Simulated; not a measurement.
# K2Ga2F8, r2SCAN: a self-consistent calculation at fixed positions

Program: an electronic-structure code (development build), plane waves with its own PAW datasets. The cell is a known structure type with other elements put in, at an estimated volume. It was generated, and needn't be a real material.

## Input

Lengths are in Å, energies in eV and positions fractional. Keys for the starting density, mixing and convergence are left out.

```yaml
crystal:
  lattice:
    - [5.070867, 0.0, 0.0]
    - [0.0, 5.070867, 0.0]
    - [0.0, 0.0, 6.198061]
  atoms:
    - { symbol: K, position: [0.0, 0.5, 0.5] }
    - { symbol: K, position: [0.5, 0.0, 0.5] }
    - { symbol: Ga, position: [0.0, 0.0, 0.0] }
    - { symbol: Ga, position: [0.5, 0.5, 0.0] }
    - { symbol: F, position: [0.2989, 0.7989, 0.0] }
    - { symbol: F, position: [0.2011, 0.2989, 0.0] }
    - { symbol: F, position: [0.7011, 0.2011, 0.0] }
    - { symbol: F, position: [0.7989, 0.7011, 0.0] }
    - { symbol: F, position: [0.0, 0.0, 0.2842] }
    - { symbol: F, position: [0.5, 0.5, 0.7158] }
    - { symbol: F, position: [0.0, 0.0, 0.7158] }
    - { symbol: F, position: [0.5, 0.5, 0.2842] }
kpoints:
  mp_grid: { grid: [4, 4, 3], shift: [0.5, 0.5, 0.0] }
magnetization:
  spin_polarized: false
scf:
  occupations: { method: fermi_dirac }
  lower_state_search: "off"
hamiltonian:
  pseudopotentials: { kind: paw }
  xc: r2scan
basis:
  ecutwfc: 500
```

## Result

- Free energy: -17155.5316 eV per cell, -1429.6276 eV per atom (its zero depends on the PAW datasets)
- Energy extrapolated to zero smearing: -17155.5316 eV per cell
- Valence electrons: 100
- k-points at the start of the run: 6
- Spin: not polarised

Electrons near each atom are the smooth valence density's integral over a sphere (radii in Å: K 1.40, Ga 1.40, F 0.96). The spheres may overlap, only waves up to 11 Å⁻¹ are summed, and the values aren't ionic charges.

| Atom | Electrons |
|---|---|
| K 1 | 7.77 |
| K 2 | 7.77 |
| Ga 3 | 14.51 |
| Ga 4 | 14.51 |
| F 5 | 6.87 |
| F 6 | 6.87 |
| F 7 | 6.87 |
| F 8 | 6.87 |
| F 9 | 6.81 |
| F 10 | 6.81 |
| F 11 | 6.81 |
| F 12 | 6.81 |

Long-wave Fourier components of the smooth valence density, as the integral over the cell of the density times exp(-iG·r), in electrons:

| h k l | d, Å | Re | Im |
|---|---|---|---|
| 0 0 1 | 6.198 | 28.9 | 0.00 |
| 1 1 0 | 3.586 | 29.6 | 0.00 |
| 1 -1 0 | 3.586 | 29.6 | 0.00 |
| 1 1 1 | 3.104 | 21.6 | 0.00 |
| 1 1 -1 | 3.104 | 21.6 | 0.00 |
| 1 -1 1 | 3.104 | 21.6 | 0.00 |
| 1 -1 -1 | 3.104 | 21.6 | 0.00 |
| 0 0 2 | 3.099 | 30.4 | 0.00 |
| 0 2 0 | 2.535 | 28.5 | 0.00 |
| 2 0 0 | 2.535 | 28.5 | 0.00 |
| 0 2 1 | 2.347 | -11.3 | 0.00 |
| 0 2 -1 | 2.347 | -11.3 | 0.00 |
| 2 0 1 | 2.347 | -11.3 | 0.00 |
| 2 0 -1 | 2.347 | -11.3 | 0.00 |

This state isn't known to be the ground state.
